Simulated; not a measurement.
# Nb4, r2SCAN: a self-consistent calculation at fixed positions

Program: an electronic-structure code (development build), plane waves with its own PAW datasets. The system is an isolated atom, molecule or cluster in a periodic box.

## Input

Lengths are in Å, energies in eV and positions fractional. Keys for the starting density, mixing and convergence are left out.

```yaml
crystal:
  lattice:
    - [12.297477, 0.0, 0.0]
    - [0.0, 12.297477, 0.0]
    - [0.0, 0.0, 12.297477]
  atoms:
    - { symbol: Nb, position: [0.5, 0.5, 0.5], spin: 1 }
    - { symbol: Nb, position: [0.5, 0.667144941, 0.332855059], spin: 1 }
    - { symbol: Nb, position: [0.5, 0.332855059, 0.332855059], spin: 1 }
    - { symbol: Nb, position: [0.667144941, 0.5, 0.667144941], spin: 1 }
kpoints:
  mp_grid: { grid: [1, 1, 1], shift: [0.0, 0.0, 0.0] }
magnetization:
  spin_polarized: true
scf:
  occupations: { method: fermi_dirac, width: 0.0483 }
hamiltonian:
  pseudopotentials: { kind: paw }
  xc: r2scan
basis:
  ecutwfc: 500
```

## Result

- Free energy: -18233.7367 eV per cell, -4558.4342 eV per atom (its zero depends on the PAW datasets)
- Energy extrapolated to zero smearing: -18233.7316 eV per cell
- Valence electrons: 52
- k-points at the start of the run: 1
- Spin: collinear
- Total spin moment of the cell: about 12.0 μB

Electrons near each atom are the smooth valence density's integral over a sphere (radii in Å: Nb 1.40). The spheres may overlap, only waves up to 11 Å⁻¹ are summed, and the values aren't ionic charges. The spin moments are the program's own, from other spheres that don't overlap.

| Atom | Electrons | Spin moment, μB |
|---|---|---|
| Nb 1 | 11.10 | -0.98 |
| Nb 2 | 11.13 | 2.73 |
| Nb 3 | 11.13 | 2.73 |
| Nb 4 | 11.09 | 2.67 |

Long-wave Fourier components of the smooth valence density, as its integral over the cell times exp(-iG·r), in electrons:

| h k l | d, Å | Re | Im |
|---|---|---|---|
| 0 0 1 | 12.297 | -31.1 | -10.8 |
| 0 1 0 | 12.297 | -37.3 | 0.00 |
| 1 0 0 | 12.297 | -43.4 | 10.7 |
| 0 1 1 | 8.696 | 23.8 | 0.23 |
| 0 1 -1 | 8.696 | 23.8 | -0.23 |
| 1 0 1 | 8.696 | 17.9 | 10.1 |
| 1 0 -1 | 8.696 | 35.6 | -20.5 |
| 1 1 0 | 8.696 | 29.8 | -10.3 |
| 1 -1 0 | 8.696 | 29.8 | -10.3 |
| 1 1 1 | 7.100 | -11.5 | -0.07 |
| 1 1 -1 | 7.100 | -28.4 | 10.0 |
| 1 -1 1 | 7.100 | -11.5 | -0.07 |
| 1 -1 -1 | 7.100 | -28.4 | 10.0 |
| 0 0 2 | 6.149 | -5.26 | 9.61 |

This state isn't known to be the ground state.
